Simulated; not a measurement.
# FZn4As3, a composed functional: a self-consistent calculation at fixed positions

Program: an electronic-structure code (development build), plane waves with its own PAW datasets. The cell is a known structure type with other elements put in, then strained and with its atoms displaced. It was generated, and needn't be a real material.

## Input

Lengths are in Å, energies in eV and positions fractional. Keys for the starting density, mixing and convergence are left out.

```yaml
crystal:
  lattice:
    - [3.737519, 0.001579, -0.051932]
    - [0.001579, 3.860122, -0.031272]
    - [-0.128914, -0.077629, 9.731974]
  atoms:
    - { symbol: F, position: [0.107029, 0.008926, 0.538497] }
    - { symbol: Zn, position: [0.950358, 0.616871, 0.160903] }
    - { symbol: Zn, position: [0.461608, 0.941105, 0.152101] }
    - { symbol: Zn, position: [0.057627, 0.443862, 0.855831] }
    - { symbol: Zn, position: [0.584833, 0.990302, 0.84174] }
    - { symbol: As, position: [0.429536, 0.530237, 0.310203] }
    - { symbol: As, position: [0.451521, 0.464931, 0.710827] }
    - { symbol: As, position: [0.998838, 0.971963, 0.012301] }
kpoints:
  mp_grid: { grid: [3, 3, 1], shift: [0, 0, 0] }
magnetization:
  spin_polarized: false
scf:
  occupations: { method: fermi_dirac }
hamiltonian:
  pseudopotentials: { kind: paw }
  xc: { preset: r2scan0, exx: 0.211 }
basis:
  ecutwfc: 500
```

## Result

The hybrid ran on the mesh above. Its free energy and density were then corrected to a 5×5×2 mesh, by adding the change that an r2SCAN run showed between the two meshes.

- Free energy: -28692.0320 eV per cell, -3586.5040 eV per atom (its zero depends on the PAW datasets)
- Valence electrons: 100
- k-points at the start of the run: 5
- Spin: not polarised

Electrons near each atom are the smooth valence density's integral over a sphere (radii in Å: F 0.96, Zn 1.40, As 1.40). The spheres may overlap, only waves up to 11 Å⁻¹ are summed, and the values aren't ionic charges.

| Atom | Electrons |
|---|---|
| F 1 | 6.61 |
| Zn 2 | 12.26 |
| Zn 3 | 12.14 |
| Zn 4 | 11.96 |
| Zn 5 | 11.80 |
| As 6 | 14.06 |
| As 7 | 14.26 |
| As 8 | 14.99 |

Long-wave Fourier components of the smooth valence density, as its integral over the cell times exp(-iG·r), in electrons:

| h k l | d, Å | Re | Im |
|---|---|---|---|
| 0 0 1 | 9.728 | 24.7 | 0.71 |
| 0 0 2 | 4.864 | -16.4 | -1.89 |
| 0 1 0 | 3.860 | -2.56 | 8.44 |
| 1 0 0 | 3.736 | -4.43 | -9.88 |
| 0 1 -1 | 3.608 | -1.86 | 5.81 |
| 0 1 1 | 3.568 | 27.1 | 5.54 |
| 1 0 -1 | 3.520 | 14.2 | 7.59 |
| 1 0 1 | 3.457 | 11.9 | 6.19 |
| 0 0 3 | 3.243 | -11.6 | -0.26 |
| 0 1 -2 | 3.047 | 21.2 | 7.16 |
| 1 0 -2 | 3.003 | 29.9 | 5.20 |
| 0 1 2 | 3.000 | 37.5 | -9.05 |
| 1 0 2 | 2.925 | 28.2 | -2.35 |
| 1 1 0 | 2.685 | 1.48 | 7.64 |

This state isn't known to be the ground state.
